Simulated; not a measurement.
# Dy4Pb2Pd4, PBE: a self-consistent calculation at fixed positions

Program: an electronic-structure code (development build), plane waves with its own PAW datasets. The cell is disordered. It was generated, and needn't be a real material.

## Input

Lengths are in Å, energies in eV and positions fractional. Keys for the starting density, mixing and convergence are left out.

```yaml
crystal:
  lattice:
    - [5.565449, -0.195044, -0.056766]
    - [-0.225155, 6.066409, 0.806802]
    - [-0.542735, 1.391804, 7.266007]
  atoms:
    - { symbol: Dy, position: [0.806817, 0.299145, 0.605784] }
    - { symbol: Dy, position: [0.333823, 0.53965, 0.670073] }
    - { symbol: Dy, position: [0.067034, 0.657149, 0.243699] }
    - { symbol: Dy, position: [0.019868, 0.219791, 0.044422] }
    - { symbol: Pb, position: [0.512684, 0.038823, 0.106504] }
    - { symbol: Pb, position: [0.803023, 0.921734, 0.432034] }
    - { symbol: Pd, position: [0.559737, 0.55482, 0.086824] }
    - { symbol: Pd, position: [0.237998, 0.875102, 0.860578] }
    - { symbol: Pd, position: [0.359317, 0.061735, 0.507856] }
    - { symbol: Pd, position: [0.830714, 0.658271, 0.796017] }
kpoints:
  mp_grid: { grid: [3, 3, 3], shift: [0.0, 0.5, 0.0] }
magnetization:
  spin_polarized: false
scf:
  occupations: { method: fermi_dirac }
  lower_state_search: "off"
hamiltonian:
  pseudopotentials: { kind: paw }
  xc: pbe
basis:
  ecutwfc: 420
```

## Result

- Free energy: -94113.4364 eV per cell, -9411.3436 eV per atom (its zero depends on the PAW datasets)
- Energy extrapolated to zero smearing: -94111.9039 eV per cell
- Valence electrons: 180
- k-points at the start of the run: 14
- Spin: not polarised

Electrons near each atom are the smooth valence density's integral over a sphere (radii in Å: Dy 1.40, Pb 1.40, Pd 1.40). The spheres may overlap, only waves up to 11 Å⁻¹ are summed, and the values aren't ionic charges.

| Atom | Electrons |
|---|---|
| Dy 1 | 17.97 |
| Dy 2 | 17.94 |
| Dy 3 | 17.97 |
| Dy 4 | 18.01 |
| Pb 5 | 12.24 |
| Pb 6 | 12.30 |
| Pd 7 | 17.18 |
| Pd 8 | 17.33 |
| Pd 9 | 17.19 |
| Pd 10 | 17.36 |

Long-wave Fourier components of the smooth valence density, as its integral over the cell times exp(-iG·r), in electrons:

| h k l | d, Å | Re | Im |
|---|---|---|---|
| 0 0 1 | 7.016 | 6.58 | 12.1 |
| 0 1 0 | 5.801 | -4.35 | 11.9 |
| 1 0 0 | 5.541 | 6.36 | -4.51 |
| 0 1 1 | 5.373 | -10.1 | -1.72 |
| 1 0 -1 | 4.505 | 1.62 | -2.26 |
| 1 0 1 | 4.207 | 6.92 | -7.83 |
| 1 -1 0 | 4.104 | -14.2 | -10.7 |
| 1 -1 -1 | 4.059 | 7.10 | 0.95 |
| 1 1 0 | 3.916 | 5.08 | -12.2 |
| 0 1 -1 | 3.910 | -5.71 | 18.4 |
| 1 1 1 | 3.682 | 20.4 | -11.3 |
| 0 1 2 | 3.531 | 0.67 | -12.7 |
| 0 0 2 | 3.508 | 7.22 | -28.8 |
| 1 1 -1 | 3.206 | -9.64 | -33.6 |

This state isn't known to be the ground state.
